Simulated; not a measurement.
# Ge4Pt4Se4, a composed functional: a self-consistent calculation at fixed positions

Program: an electronic-structure code (development build), plane waves with its own PAW datasets. The cell is a known structure type with other elements put in, at an estimated volume, with no exact symmetry. It was generated, and needn't be a real material.

## Input

Lengths are in Å, energies in eV and positions fractional. Keys for the starting density, mixing and convergence are left out.

```yaml
crystal:
  lattice:
    - [6.17115636, -0.00621724, -0.00745949]
    - [-0.00627645, 6.35218389, 0.06687349]
    - [-0.00743139, 0.06599248, 5.94895415]
  atoms:
    - { symbol: Ge, position: [0.353825, 0.195851, 0.57972] }
    - { symbol: Ge, position: [0.575202, 0.854863, 0.163562] }
    - { symbol: Ge, position: [0.144944, 0.191566, 0.058387] }
    - { symbol: Ge, position: [0.902728, 0.902538, 0.627527] }
    - { symbol: Pt, position: [0.984762, 0.782785, 0.985084] }
    - { symbol: Pt, position: [0.96478, 0.302754, 0.485728] }
    - { symbol: Pt, position: [0.476338, 0.714934, 0.529102] }
    - { symbol: Pt, position: [0.479423, 0.292918, 0.017247] }
    - { symbol: Se, position: [0.604777, 0.382521, 0.347648] }
    - { symbol: Se, position: [0.416295, 0.654892, 0.917774] }
    - { symbol: Se, position: [0.865536, 0.28348, 0.87628] }
    - { symbol: Se, position: [0.149129, 0.631543, 0.336022] }
kpoints:
  mp_grid: { grid: [3, 3, 3], shift: [0.0, 0.5, 0.0] }
magnetization:
  spin_polarized: false
scf:
  occupations: { method: fermi_dirac }
  lower_state_search: "off"
hamiltonian:
  pseudopotentials: { kind: paw }
  xc: { exchange: slater, correlation: lyp }
basis:
  ecutwfc: 420
```

## Result

- Free energy: -86657.0505 eV per cell, -7221.4209 eV per atom (its zero depends on the PAW datasets)
- Energy extrapolated to zero smearing: -86656.9842 eV per cell
- Valence electrons: 192
- k-points at the start of the run: 14
- Spin: not polarised

Electrons near each atom are the smooth valence density's integral over a sphere (radii in Å: Ge 1.40, Pt 1.40, Se 1.40). The spheres may overlap, only waves up to 11 Å⁻¹ are summed, and the values aren't ionic charges.

| Atom | Electrons |
|---|---|
| Ge 1 | 12.82 |
| Ge 2 | 13.12 |
| Ge 3 | 13.51 |
| Ge 4 | 12.87 |
| Pt 5 | 16.96 |
| Pt 6 | 17.14 |
| Pt 7 | 17.18 |
| Pt 8 | 17.50 |
| Se 9 | 15.60 |
| Se 10 | 15.44 |
| Se 11 | 15.42 |
| Se 12 | 15.19 |

Long-wave Fourier components of the smooth valence density, as the integral over the cell of the density times exp(-iG·r), in electrons:

| h k l | d, Å | Re | Im |
|---|---|---|---|
| 0 1 0 | 6.351 | -14.4 | -6.88 |
| 1 0 0 | 6.171 | -6.59 | -5.59 |
| 0 0 1 | 5.948 | 5.63 | -5.80 |
| 1 -1 0 | 4.430 | 8.66 | 12.7 |
| 1 1 0 | 4.422 | 18.7 | -1.85 |
| 0 1 1 | 4.389 | 8.68 | 11.5 |
| 0 1 -1 | 4.295 | 3.47 | -11.4 |
| 1 0 -1 | 4.288 | 4.21 | -12.6 |
| 1 0 1 | 4.277 | -5.55 | 9.16 |
| 1 -1 -1 | 3.582 | 14.2 | -19.9 |
| 1 1 1 | 3.571 | 8.32 | 17.3 |
| 1 1 -1 | 3.526 | -2.91 | 2.58 |
| 1 -1 1 | 3.525 | 2.75 | 1.19 |
| 0 2 0 | 3.175 | -67.8 | 12.7 |

This state isn't known to be the ground state.
